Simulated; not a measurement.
# Pt4S6K2Pd, PBE: a self-consistent calculation at fixed positions

Program: an electronic-structure code (development build), plane waves with its own PAW datasets. The cell is a crystal's, with a point defect. It was generated, and needn't be a real material.

## Input

Lengths are in Å, energies in eV and positions fractional. Keys for the starting density, mixing and convergence are left out.

```yaml
crystal:
  lattice:
    - [7.106531, 0.060943, -0.058454]
    - [-3.500488, 6.119517, 0.063371]
    - [-3.588873, 2.055405, 6.747461]
  atoms:
    - { symbol: Pt, position: [0.984009, 0.484113, 0.522654] }
    - { symbol: Pt, position: [0.492355, 0.998094, 0.502312] }
    - { symbol: Pt, position: [0.99344, 0.98921, 0.500442] }
    - { symbol: S, position: [0.708209, 0.259174, 0.691545] }
    - { symbol: S, position: [0.713485, 0.766492, 0.681221] }
    - { symbol: S, position: [0.227577, 0.27997, 0.684234] }
    - { symbol: S, position: [0.289052, 0.727619, 0.330285] }
    - { symbol: S, position: [0.763315, 0.734753, 0.287091] }
    - { symbol: S, position: [0.26965, 0.211109, 0.322092] }
    - { symbol: K, position: [0.6974, 0.300361, 0.099581] }
    - { symbol: K, position: [0.296498, 0.700173, 0.895615] }
    - { symbol: Pt, position: [0.496712, 0.490027, 0.506443] }
    - { symbol: Pd, position: [0.977394, 0.936978, 0.004601] }
kpoints:
  mp_grid: { grid: [3, 3, 3], shift: [0.0, 0.5, 0.5] }
magnetization:
  spin_polarized: false
scf:
  occupations: { method: fermi_dirac }
  lower_state_search: "off"
hamiltonian:
  pseudopotentials: { kind: paw }
  xc: pbe
basis:
  ecutwfc: 420
```

## Result

- Free energy: -65558.8148 eV per cell, -5042.9858 eV per atom (its zero depends on the PAW datasets)
- Energy extrapolated to zero smearing: -65558.7825 eV per cell
- Valence electrons: 144
- k-points at the start of the run: 14
- Spin: not polarised

Electrons near each atom are the smooth valence density's integral over a sphere (radii in Å: Pt 1.40, S 1.32, K 1.40, Pd 1.40). The spheres may overlap, only waves up to 11 Å⁻¹ are summed, and the values aren't ionic charges.

| Atom | Electrons |
|---|---|
| Pt 1 | 17.00 |
| Pt 2 | 17.24 |
| Pt 3 | 16.95 |
| S 4 | 5.54 |
| S 5 | 5.47 |
| S 6 | 5.42 |
| S 7 | 5.45 |
| S 8 | 5.31 |
| S 9 | 5.50 |
| K 10 | 7.81 |
| K 11 | 7.82 |
| Pt 12 | 17.31 |
| Pd 13 | 16.98 |

Long-wave Fourier components of the smooth valence density, as its integral over the cell times exp(-iG·r), in electrons:

| h k l | d, Å | Re | Im |
|---|---|---|---|
| 0 0 1 | 6.706 | -47.5 | 2.97 |
| 1 0 0 | 5.910 | 8.33 | 3.24 |
| 1 -1 -1 | 5.875 | 10.3 | -0.12 |
| 0 1 0 | 5.862 | 9.70 | 5.05 |
| 1 0 -1 | 5.298 | 12.9 | 1.95 |
| 0 1 1 | 5.272 | 11.6 | 3.80 |
| 1 -1 0 | 5.175 | 12.2 | -4.91 |
| 1 -1 -2 | 3.920 | 11.5 | -5.75 |
| 1 0 1 | 3.889 | 12.7 | 2.81 |
| 0 1 -1 | 3.872 | 9.31 | 9.55 |
| 1 1 0 | 3.578 | 16.4 | 5.75 |
| 2 -1 -1 | 3.553 | 17.8 | 0.92 |
| 1 -2 -1 | 3.525 | 15.6 | -6.49 |
| 1 0 -2 | 3.388 | -3.50 | 4.36 |

This state isn't known to be the ground state.
